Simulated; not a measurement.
# Y3K2, r2SCAN: a self-consistent calculation at fixed positions

Program: an electronic-structure code (development build), plane waves with its own PAW datasets. The system is an isolated atom, molecule or cluster in a periodic box.

## Input

Lengths are in Å, energies in eV and positions fractional. Keys for the starting density, mixing and convergence are left out.

```yaml
crystal:
  lattice:
    - [12.237871, 0.0, 0.0]
    - [0.0, 13.028087, 0.0]
    - [0.0, 0.0, 12.983119]
  atoms:
    - { symbol: "Y", position: [0.38724566, 0.270923783, 0.521020319] }
    - { symbol: "Y", position: [0.589966451, 0.657855434, 0.72813784] }
    - { symbol: K, position: [0.506179265, 0.532154582, 0.476822612] }
    - { symbol: "Y", position: [0.71158229, 0.551204562, 0.27186216] }
    - { symbol: K, position: [0.28841771, 0.729076217, 0.588495313] }
kpoints:
  mp_grid: { grid: [1, 1, 1], shift: [0.0, 0.0, 0.0] }
magnetization:
  spin_polarized: true
scf:
  occupations: { method: fermi_dirac, width: 0.0122 }
hamiltonian:
  pseudopotentials: { kind: paw }
  xc: r2scan
basis:
  ecutwfc: 500
```

## Result

- Free energy: -14651.4603 eV per cell, -2930.2921 eV per atom (its zero depends on the PAW datasets)
- Energy extrapolated to zero smearing: -14651.4603 eV per cell
- Valence electrons: 51
- k-points at the start of the run: 1
- Spin: collinear
- Total spin moment of the cell: about 1.0 μB

Electrons near each atom are the smooth valence density's integral over a sphere (radii in Å: Y 1.40, K 1.40). The spheres may overlap, only waves up to 11 Å⁻¹ are summed, and the values aren't ionic charges. The spin moments are the program's own, from other spheres that don't overlap.

| Atom | Electrons | Spin moment, μB |
|---|---|---|
| Y 1 | 8.76 | -0.82 |
| Y 2 | 8.74 | 0.91 |
| K 3 | 7.82 | 0.01 |
| Y 4 | 8.75 | 0.74 |
| K 5 | 7.79 | -0.01 |

Long-wave Fourier components of the smooth valence density, as its integral over the cell times exp(-iG·r), in electrons:

| h k l | d, Å | Re | Im |
|---|---|---|---|
| 0 1 0 | 13.028 | -26.6 | 11.8 |
| 0 0 1 | 12.983 | -28.9 | 4.67 |
| 1 0 0 | 12.238 | -29.8 | 1.07 |
| 0 1 1 | 9.196 | 4.53 | 3.89 |
| 0 1 -1 | 9.196 | 20.2 | -4.60 |
| 1 1 0 | 8.920 | 9.98 | -14.2 |
| 1 -1 0 | 8.920 | 22.2 | -6.15 |
| 1 0 1 | 8.905 | 27.9 | 3.70 |
| 1 0 -1 | 8.905 | 9.53 | 17.4 |
| 1 1 1 | 7.352 | -9.69 | 0.72 |
| 1 1 -1 | 7.352 | -8.28 | -5.71 |
| 1 -1 1 | 7.352 | -22.7 | 2.35 |
| 1 -1 -1 | 7.352 | 1.80 | 3.33 |
| 0 2 0 | 6.514 | -5.25 | -16.3 |

This state isn't known to be the ground state.
